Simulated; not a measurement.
# Ca2In4P4, r2SCAN: a self-consistent calculation at fixed positions

Program: an electronic-structure code (development build), plane waves with its own PAW datasets. The cell matches entry 2017323 of the Crystallography Open Database, at 1.045 times its volume per atom.

## Input

Lengths are in Å, energies in eV and positions fractional. Keys for the starting density, mixing and convergence are left out.

```yaml
crystal:
  lattice:
    - [2.040515, 3.534272, 0.0]
    - [-2.040515, 3.534272, 0.0]
    - [0.0, 0.0, 17.663494]
  atoms:
    - { symbol: Ca, position: [0.0, 0.0, 0.5] }
    - { symbol: Ca, position: [0.0, 0.0, 0.0] }
    - { symbol: In, position: [0.6667, 0.6666, 0.32934] }
    - { symbol: In, position: [0.3334, 0.3333, 0.82934] }
    - { symbol: In, position: [0.6667, 0.6666, 0.17066] }
    - { symbol: In, position: [0.3333, 0.3333, 0.67066] }
    - { symbol: P, position: [0.3333, 0.3334, 0.39679] }
    - { symbol: P, position: [0.6666, 0.6667, 0.89679] }
    - { symbol: P, position: [0.3333, 0.3334, 0.10321] }
    - { symbol: P, position: [0.6667, 0.6667, 0.60321] }
kpoints:
  mp_grid: { grid: [5, 5, 1], shift: [0.0, 0.0, 0.5] }
magnetization:
  spin_polarized: false
scf:
  occupations: { method: gaussian, width: 0.0152 }
  lower_state_search: "off"
hamiltonian:
  pseudopotentials: { kind: paw }
  xc: r2scan
total_charge: -1
basis:
  ecutwfc: 500
```

## Result

- Free energy: -29125.9772 eV per cell, -2912.5977 eV per atom (its zero depends on the PAW datasets)
- Energy extrapolated to zero smearing: -29125.9768 eV per cell
- Valence electrons: 93
- k-points at the start of the run: 9
- Spin: not polarised

Electrons near each atom are the smooth valence density's integral over a sphere (radii in Å: Ca 1.40, In 1.40, P 1.39). The spheres may overlap, only waves up to 11 Å⁻¹ are summed, and the values aren't ionic charges.

| Atom | Electrons |
|---|---|
| Ca 1 | 8.45 |
| Ca 2 | 8.45 |
| In 3 | 11.51 |
| In 4 | 11.51 |
| In 5 | 11.51 |
| In 6 | 11.51 |
| P 7 | 4.59 |
| P 8 | 4.59 |
| P 9 | 4.59 |
| P 10 | 4.59 |

Long-wave Fourier components of the smooth valence density, as its integral over the cell times exp(-iG·r), in electrons:

| h k l | d, Å | Re | Im |
|---|---|---|---|
| 0 0 2 | 8.832 | -3.06 | 0.00 |
| 0 0 4 | 4.416 | -12.5 | 0.00 |
| 0 1 0 | 3.534 | -9.61 | 0.00 |
| 1 0 0 | 3.534 | -9.61 | 0.00 |
| 1 1 0 | 3.534 | -9.61 | 0.00 |
| 0 1 1 | 3.466 | 20.7 | 0.01 |
| 0 1 -1 | 3.466 | -20.7 | -0.01 |
| 1 0 1 | 3.466 | 20.7 | 0.00 |
| 1 0 -1 | 3.466 | -20.7 | 0.01 |
| 1 1 1 | 3.466 | -20.7 | 0.00 |
| 1 1 -1 | 3.466 | 20.7 | 0.01 |
| 0 1 2 | 3.281 | 19.7 | 0.00 |
| 0 1 -2 | 3.281 | 19.7 | 0.00 |
| 1 0 2 | 3.281 | 19.7 | -0.01 |

This state isn't known to be the ground state.
